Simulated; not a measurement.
# Nb2Se2O10, RPBE: a self-consistent calculation at fixed positions

Program: an electronic-structure code (development build), plane waves with its own PAW datasets. The cell is a known structure type with other elements put in, at an estimated volume. It was generated, and needn't be a real material.

## Input

Lengths are in Å, energies in eV and positions fractional. Keys for the starting density, mixing and convergence are left out.

```yaml
crystal:
  lattice:
    - [6.563031, 0.0, 0.0]
    - [0.0, 6.563031, 0.0]
    - [0.0, 0.0, 4.216604]
  atoms:
    - { symbol: Nb, position: [0.25, 0.25, 0.7828] }
    - { symbol: Nb, position: [0.75, 0.75, 0.2172] }
    - { symbol: Se, position: [0.25, 0.75, 0.5] }
    - { symbol: Se, position: [0.75, 0.25, 0.5] }
    - { symbol: O, position: [0.25, 0.25, 0.2172] }
    - { symbol: O, position: [0.75, 0.75, 0.7828] }
    - { symbol: O, position: [0.7737, 0.4462, 0.2902] }
    - { symbol: O, position: [0.0538, 0.7737, 0.2902] }
    - { symbol: O, position: [0.7263, 0.0538, 0.2902] }
    - { symbol: O, position: [0.4462, 0.7263, 0.2902] }
    - { symbol: O, position: [0.2263, 0.5538, 0.7098] }
    - { symbol: O, position: [0.9462, 0.2263, 0.7098] }
    - { symbol: O, position: [0.2737, 0.9462, 0.7098] }
    - { symbol: O, position: [0.5538, 0.2737, 0.7098] }
kpoints:
  mp_grid: { grid: [3, 3, 4], shift: [0.0, 0.0, 0.5] }
magnetization:
  spin_polarized: false
scf:
  occupations: { method: fermi_dirac, width: 0.0508 }
  lower_state_search: "off"
hamiltonian:
  pseudopotentials: { kind: paw }
  xc: rpbe
basis:
  ecutwfc: 420
```

## Result

- Free energy: -25751.2026 eV per cell, -1839.3716 eV per atom (its zero depends on the PAW datasets)
- Energy extrapolated to zero smearing: -25751.1541 eV per cell
- Valence electrons: 118
- k-points at the start of the run: 6
- Spin: not polarised

Electrons near each atom are the smooth valence density's integral over a sphere (radii in Å: Nb 1.40, Se 1.40, O 0.95). The spheres may overlap, only waves up to 11 Å⁻¹ are summed, and the values aren't ionic charges.

| Atom | Electrons |
|---|---|
| Nb 1 | 11.92 |
| Nb 2 | 11.92 |
| Se 3 | 19.60 |
| Se 4 | 19.60 |
| O 5 | 5.69 |
| O 6 | 5.69 |
| O 7 | 5.99 |
| O 8 | 5.99 |
| O 9 | 5.99 |
| O 10 | 5.99 |
| O 11 | 5.99 |
| O 12 | 5.99 |
| O 13 | 5.99 |
| O 14 | 5.99 |

Long-wave Fourier components of the smooth valence density, as its integral over the cell times exp(-iG·r), in electrons:

| h k l | d, Å | Re | Im |
|---|---|---|---|
| 1 1 0 | 4.641 | 10.3 | 0.00 |
| 1 -1 0 | 4.641 | -10.3 | 0.00 |
| 0 0 1 | 4.217 | -29.4 | 0.00 |
| 0 1 1 | 3.547 | 18.1 | 0.00 |
| 0 1 -1 | 3.547 | -18.1 | 0.00 |
| 1 0 1 | 3.547 | 18.1 | 0.00 |
| 1 0 -1 | 3.547 | -18.1 | 0.00 |
| 0 2 0 | 3.281 | -49.3 | 0.00 |
| 2 0 0 | 3.281 | -49.3 | 0.00 |
| 1 1 1 | 3.121 | -29.3 | 0.00 |
| 1 1 -1 | 3.121 | -29.3 | 0.00 |
| 1 -1 1 | 3.121 | 29.3 | 0.00 |
| 1 -1 -1 | 3.121 | 29.3 | 0.00 |
| 0 2 1 | 2.590 | 15.7 | 0.00 |

This state isn't known to be the ground state.
